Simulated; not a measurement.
# Cu2F2, PBE: a self-consistent calculation at fixed positions

Program: an electronic-structure code (development build), plane waves with its own PAW datasets. The cell is a known structure type with other elements put in, at an estimated volume. It was generated, and needn't be a real material.

## Input

Lengths are in Å, energies in eV and positions fractional. Keys for the starting density, mixing and convergence are left out.

```yaml
crystal:
  lattice:
    - [2.43636585, 1.80180412, 0.0]
    - [2.43636585, -1.80180412, 0.0]
    - [0.83213332, 0.0, -5.27502095]
  atoms:
    - { symbol: Cu, position: [0.5, 0.0, 0.0], spin: 1, spin_axis: [0.02843, -0.54023, 0.84104] }
    - { symbol: Cu, position: [0.0, 0.5, 0.5], spin: 1, spin_axis: [-0.52066, 0.83719, 0.16741] }
    - { symbol: F, position: [0.4521, 0.5479, 0.75] }
    - { symbol: F, position: [0.5479, 0.4521, 0.25] }
kpoints:
  mp_grid: { grid: [6, 6, 4], shift: [0.0, 0.0, 0.0] }
magnetization:
  noncollinear: true
  spin_orbit: false
scf:
  occupations: { method: fermi_dirac }
hamiltonian:
  pseudopotentials: { kind: paw }
  xc: pbe
basis:
  ecutwfc: 420
```

## Result

- Free energy: -14864.5018 eV per cell, -3716.1254 eV per atom (its zero depends on the PAW datasets)
- Energy extrapolated to zero smearing: -14864.4787 eV per cell
- Valence electrons: 52
- k-points at the start of the run: 47
- Spin: spinor wavefunctions, with every site's spin moment under 0.01 μB

Electrons near each atom are the smooth valence density's integral over a sphere (radii in Å: Cu 1.40, F 0.96). The spheres may overlap, only waves up to 11 Å⁻¹ are summed, and the values aren't ionic charges.

| Atom | Electrons |
|---|---|
| Cu 1 | 18.67 |
| Cu 2 | 18.67 |
| F 3 | 6.74 |
| F 4 | 6.74 |

Long-wave Fourier components of the smooth valence density, as its integral over the cell times exp(-iG·r), in electrons:

| h k l | d, Å | Re | Im |
|---|---|---|---|
| 0 1 0 | 2.885 | -10.1 | 0.00 |
| 1 0 0 | 2.885 | -10.1 | 0.00 |
| 0 0 2 | 2.638 | 17.4 | 0.00 |
| 0 1 1 | 2.637 | 24.4 | 0.00 |
| 1 0 1 | 2.637 | -24.4 | 0.00 |
| 0 1 -1 | 2.437 | 29.1 | 0.00 |
| 1 0 -1 | 2.437 | -29.1 | 0.00 |
| 1 1 0 | 2.407 | -16.7 | 0.00 |
| 0 1 2 | 2.044 | 7.76 | 0.00 |
| 1 0 2 | 2.044 | 7.76 | 0.00 |
| 1 1 2 | 1.934 | -30.0 | 0.00 |
| 0 1 -2 | 1.862 | 7.04 | 0.00 |
| 1 0 -2 | 1.862 | 7.04 | 0.00 |
| 1 -1 0 | 1.802 | -15.3 | 0.00 |

This state isn't known to be the ground state.
